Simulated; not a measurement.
# Cl8Tl2PdHg2, PBE: a self-consistent calculation at fixed positions

Program: an electronic-structure code (development build), plane waves with its own PAW datasets. The cell matches entry 1530144 of the Crystallography Open Database, at 0.999 times its volume per atom.

## Input

Lengths are in Å, energies in eV and positions fractional. Keys for the starting density, mixing and convergence are left out.

```yaml
crystal:
  lattice:
    - [5.677619, 3.363182, 0.0]
    - [5.677619, -3.363182, 0.0]
    - [3.225605, 0.0, -9.200581]
  atoms:
    - { symbol: Cl, position: [0.9177, 0.9177, 0.695] }
    - { symbol: Cl, position: [0.0823, 0.0823, 0.305] }
    - { symbol: Tl, position: [0.3982, 0.3982, 0.8356] }
    - { symbol: Tl, position: [0.6018, 0.6018, 0.1644] }
    - { symbol: Pd, position: [0.0, 0.0, 0.0] }
    - { symbol: Cl, position: [0.3494, 0.3494, 0.494] }
    - { symbol: Cl, position: [0.6506, 0.6506, 0.506] }
    - { symbol: Hg, position: [0.134, 0.134, 0.5993] }
    - { symbol: Hg, position: [0.866, 0.866, 0.4007] }
    - { symbol: Cl, position: [0.8965, 0.3759, 0.8711] }
    - { symbol: Cl, position: [0.6241, 0.1035, 0.1289] }
    - { symbol: Cl, position: [0.1035, 0.6241, 0.1289] }
    - { symbol: Cl, position: [0.3759, 0.8965, 0.8711] }
kpoints:
  mp_grid: { grid: [3, 3, 2], shift: [0.5, 0.5, 0.5] }
magnetization:
  spin_polarized: false
scf:
  occupations: { method: fermi_dirac }
  lower_state_search: "off"
hamiltonian:
  pseudopotentials: { kind: paw }
  xc: pbe
basis:
  ecutwfc: 420
```

## Result

- Free energy: -66133.5135 eV per cell, -5087.1933 eV per atom (its zero depends on the PAW datasets)
- Energy extrapolated to zero smearing: -66133.5133 eV per cell
- Valence electrons: 140
- k-points at the start of the run: 6
- Spin: not polarised

Electrons near each atom are the smooth valence density's integral over a sphere (radii in Å: Cl 1.28, Tl 1.40, Pd 1.40, Hg 1.40). The spheres may overlap, only waves up to 11 Å⁻¹ are summed, and the values aren't ionic charges.

| Atom | Electrons |
|---|---|
| Cl 1 | 6.21 |
| Cl 2 | 6.21 |
| Tl 3 | 11.10 |
| Tl 4 | 11.10 |
| Pd 5 | 17.45 |
| Cl 6 | 6.21 |
| Cl 7 | 6.21 |
| Hg 8 | 18.56 |
| Hg 9 | 18.56 |
| Cl 10 | 6.23 |
| Cl 11 | 6.23 |
| Cl 12 | 6.23 |
| Cl 13 | 6.23 |

Long-wave Fourier components of the smooth valence density, as its integral over the cell times exp(-iG·r), in electrons:

| h k l | d, Å | Re | Im |
|---|---|---|---|
| 0 0 1 | 9.201 | -0.67 | 0.00 |
| 1 0 0 | 5.697 | 26.0 | 0.00 |
| 0 1 0 | 5.697 | 26.0 | 0.00 |
| 1 1 1 | 5.486 | 31.4 | 0.00 |
| 1 1 0 | 5.358 | 16.6 | 0.00 |
| 1 0 1 | 5.277 | 13.1 | 0.00 |
| 0 1 1 | 5.277 | 13.1 | 0.00 |
| 0 0 2 | 4.600 | 17.1 | 0.00 |
| 0 1 -1 | 4.502 | -25.9 | 0.00 |
| 1 0 -1 | 4.502 | -25.9 | 0.00 |
| 1 1 2 | 4.255 | -16.4 | 0.00 |
| 1 1 -1 | 4.080 | 9.59 | 0.00 |
| 0 1 2 | 3.933 | 7.43 | 0.00 |
| 1 0 2 | 3.933 | 7.43 | 0.00 |

This state isn't known to be the ground state.
